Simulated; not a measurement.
# Pd4Yb4Mg4, PBE: a self-consistent calculation at fixed positions

Program: an electronic-structure code (development build), plane waves with its own PAW datasets. The cell is a slab in vacuum. It was generated, and needn't be a real material.

## Input

Lengths are in Å, energies in eV and positions fractional. Keys for the starting density, mixing and convergence are left out.

```yaml
crystal:
  lattice:
    - [8.519243, 0.0, 0.0]
    - [-0.076024, -8.476111, 0.0]
    - [0.0, 0.0, 12.479251]
  atoms:
    - { symbol: Pd, position: [0.827828, 0.617196, 0.096584] }
    - { symbol: Pd, position: [0.998724, 0.097133, 0.253718] }
    - { symbol: Pd, position: [0.473356, 0.866217, 0.261056] }
    - { symbol: Pd, position: [0.349941, 0.396159, 0.087969] }
    - { symbol: Yb, position: [0.018997, 0.31499, 0.038485] }
    - { symbol: Yb, position: [0.53876, 0.801966, 0.00532] }
    - { symbol: Yb, position: [0.602266, 0.152425, 0.187255] }
    - { symbol: Yb, position: [0.167654, 0.672043, 0.155222] }
    - { symbol: Mg, position: [0.896321, 0.959169, 0.070824] }
    - { symbol: Mg, position: [0.913476, 0.429532, 0.291573] }
    - { symbol: Mg, position: [0.577673, 0.553554, 0.202592] }
    - { symbol: Mg, position: [0.265634, 0.058431, 0.12161] }
kpoints:
  mp_grid: { grid: [2, 2, 1], shift: [0.5, 0.0, 0.0] }
magnetization:
  spin_polarized: false
scf:
  occupations: { method: fermi_dirac }
  lower_state_search: "off"
hamiltonian:
  pseudopotentials: { kind: paw }
  xc: pbe
basis:
  ecutwfc: 420
```

## Result

- Free energy: -90763.7297 eV per cell, -7563.6441 eV per atom (its zero depends on the PAW datasets)
- Energy extrapolated to zero smearing: -90763.4484 eV per cell
- Valence electrons: 208
- k-points at the start of the run: 2
- Spin: not polarised

Electrons near each atom are the smooth valence density's integral over a sphere (radii in Å: Pd 1.40, Yb 1.40, Mg 1.40). The spheres may overlap, only waves up to 11 Å⁻¹ are summed, and the values aren't ionic charges.

| Atom | Electrons |
|---|---|
| Pd 1 | 17.18 |
| Pd 2 | 17.08 |
| Pd 3 | 17.12 |
| Pd 4 | 17.15 |
| Yb 5 | 21.97 |
| Yb 6 | 21.93 |
| Yb 7 | 21.96 |
| Yb 8 | 21.94 |
| Mg 9 | 8.85 |
| Mg 10 | 8.75 |
| Mg 11 | 8.92 |
| Mg 12 | 8.87 |

Long-wave Fourier components of the smooth valence density, as the integral over the cell of the density times exp(-iG·r), in electrons:

| h k l | d, Å | Re | Im |
|---|---|---|---|
| 0 0 1 | 12.479 | 112 | -131 |
| 1 0 0 | 8.519 | -1.84 | 0.77 |
| 0 1 0 | 8.476 | 0.41 | 4.20 |
| 1 0 1 | 7.036 | -1.05 | -2.80 |
| 1 0 -1 | 7.036 | 0.27 | -4.40 |
| 0 1 1 | 7.012 | -14.1 | 1.17 |
| 0 1 -1 | 7.012 | -8.27 | 12.2 |
| 0 0 2 | 6.240 | -11.1 | -90.3 |
| 1 -1 0 | 6.036 | -18.6 | 35.3 |
| 1 1 0 | 5.982 | -18.5 | -23.8 |
| 1 -1 1 | 5.434 | 8.89 | 45.5 |
| 1 -1 -1 | 5.434 | -2.06 | 3.06 |
| 1 1 1 | 5.394 | -25.9 | -9.50 |
| 1 1 -1 | 5.394 | -18.2 | -3.06 |

This state isn't known to be the ground state.
